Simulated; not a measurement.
# MoSi2, a composed functional: a self-consistent calculation at fixed positions

Program: an electronic-structure code (development build), plane waves with its own PAW datasets. The cell is a crystal's, with a point defect. It was generated, and needn't be a real material.

## Input

Lengths are in Å, energies in eV and positions fractional. Keys for the starting density, mixing and convergence are left out.

```yaml
crystal:
  lattice:
    - [3.612979, 0.02263, 0.025293]
    - [-1.786891, 3.029535, -0.03354]
    - [0.026707, -0.025473, 3.724947]
  atoms:
    - { symbol: Mo, position: [0.313345, 0.643541, 0.501912] }
    - { symbol: Si, position: [0.671793, 0.319612, 0.488007] }
    - { symbol: Si, position: [0.007014, 0.00412, 0.998547] }
kpoints:
  mp_grid: { grid: [6, 6, 5], shift: [0.5, 0.0, 0.0] }
magnetization:
  spin_polarized: false
scf:
  occupations: { method: methfessel_paxton, width: 0.0518 }
  lower_state_search: "off"
hamiltonian:
  pseudopotentials: { kind: paw }
  xc: { exchange: { slater: 0.41, rpw86: 0.59 }, correlation: lyp }
basis:
  ecutwfc: 420
```

## Result

- Free energy: -6160.7025 eV per cell, -2053.5675 eV per atom (its zero depends on the PAW datasets)
- Energy extrapolated to zero smearing: -6160.7024 eV per cell
- Valence electrons: 22
- k-points at the start of the run: 90
- Spin: not polarised

Electrons near each atom are the smooth valence density's integral over a sphere (radii in Å: Mo 1.40, Si 1.40). The spheres may overlap, only waves up to 11 Å⁻¹ are summed, and the values aren't ionic charges.

| Atom | Electrons |
|---|---|
| Mo 1 | 13.86 |
| Si 2 | 5.42 |
| Si 3 | 3.43 |

Long-wave Fourier components of the smooth valence density, as its integral over the cell times exp(-iG·r), in electrons:

| h k l | d, Å | Re | Im |
|---|---|---|---|
| 0 0 1 | 3.724 | -9.67 | -0.01 |
| 1 0 0 | 3.123 | -2.57 | -6.48 |
| 1 -1 0 | 3.088 | -3.52 | 6.07 |
| 0 1 0 | 3.040 | -4.36 | 5.12 |
| 1 -1 1 | 2.400 | 3.59 | -4.82 |
| 1 0 1 | 2.400 | 3.10 | 5.02 |
| 1 0 -1 | 2.387 | 2.88 | 4.99 |
| 0 1 -1 | 2.371 | 4.35 | -4.14 |
| 1 -1 -1 | 2.355 | 3.58 | -4.70 |
| 0 1 1 | 2.340 | 4.06 | -4.11 |
| 0 0 2 | 1.862 | 4.03 | -0.08 |
| 2 -1 0 | 1.806 | 3.15 | 0.37 |
| 1 1 0 | 1.778 | 2.86 | 0.86 |
| 1 -2 0 | 1.758 | 2.89 | -0.50 |

This state isn't known to be the ground state.
